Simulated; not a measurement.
# Cs2TiClF6, r2SCAN: a self-consistent calculation at fixed positions

Program: an electronic-structure code (development build), plane waves with its own PAW datasets. The cell is disordered. It was generated, and needn't be a real material.

## Input

Lengths are in Å, energies in eV and positions fractional. Keys for the starting density, mixing and convergence are left out.

```yaml
crystal:
  lattice:
    - [5.782795, -0.529666, 0.440758]
    - [-0.753738, 6.666451, 0.279978]
    - [0.347469, 0.680044, 4.946715]
  atoms:
    - { symbol: Cs, position: [0.575264, 0.814267, 0.583369] }
    - { symbol: Cs, position: [0.010542, 0.654196, 0.081306] }
    - { symbol: Ti, position: [0.05107, 0.180429, 0.744645] }
    - { symbol: Cl, position: [0.672175, 0.267555, 0.382371] }
    - { symbol: F, position: [0.471076, 0.603859, 0.150321] }
    - { symbol: F, position: [0.446341, 0.385868, 0.579929] }
    - { symbol: F, position: [0.965517, 0.123081, 0.271104] }
    - { symbol: F, position: [0.527951, 0.37849, 0.961803] }
    - { symbol: F, position: [0.340916, 0.13432, 0.013479] }
    - { symbol: F, position: [0.750331, 0.361825, 0.719947] }
kpoints:
  mp_grid: { grid: [3, 3, 4], shift: [0.5, 0.0, 0.5] }
magnetization:
  spin_polarized: false
scf:
  occupations: { method: cold, width: 0.0155 }
  lower_state_search: "off"
hamiltonian:
  pseudopotentials: { kind: paw }
  xc: r2scan
basis:
  ecutwfc: 500
```

## Result

- Free energy: -19808.7699 eV per cell, -1980.8770 eV per atom (its zero depends on the PAW datasets)
- Energy extrapolated to zero smearing: -19808.7698 eV per cell
- Valence electrons: 79
- k-points at the start of the run: 18
- Spin: not polarised

Electrons near each atom are the smooth valence density's integral over a sphere (radii in Å: Cs 1.40, Ti 1.40, Cl 1.28, F 0.96). The spheres may overlap, only waves up to 11 Å⁻¹ are summed, and the values aren't ionic charges.

| Atom | Electrons |
|---|---|
| Cs 1 | 6.73 |
| Cs 2 | 6.71 |
| Ti 3 | 10.26 |
| Cl 4 | 6.29 |
| F 5 | 6.68 |
| F 6 | 6.67 |
| F 7 | 6.66 |
| F 8 | 6.63 |
| F 9 | 6.64 |
| F 10 | 6.70 |

Long-wave Fourier components of the smooth valence density, as its integral over the cell times exp(-iG·r), in electrons:

| h k l | d, Å | Re | Im |
|---|---|---|---|
| 0 1 0 | 6.448 | -7.80 | -23.0 |
| 1 0 0 | 5.624 | -9.16 | 4.50 |
| 0 0 1 | 4.862 | 4.75 | 4.35 |
| 1 -1 0 | 4.811 | 13.5 | -2.53 |
| 0 1 1 | 4.319 | 7.61 | 0.58 |
| 1 0 1 | 4.034 | -0.48 | -9.20 |
| 1 1 0 | 3.831 | 16.6 | -8.06 |
| 0 1 -1 | 3.555 | -12.0 | 3.62 |
| 1 1 1 | 3.426 | 2.83 | -2.83 |
| 1 -1 -1 | 3.425 | -0.06 | -11.7 |
| 1 -1 1 | 3.414 | 6.02 | -8.73 |
| 1 0 -1 | 3.402 | 0.40 | -9.19 |
| 0 2 0 | 3.224 | -10.8 | -5.84 |
| 1 -2 0 | 3.117 | 8.86 | 14.9 |

This state isn't known to be the ground state.
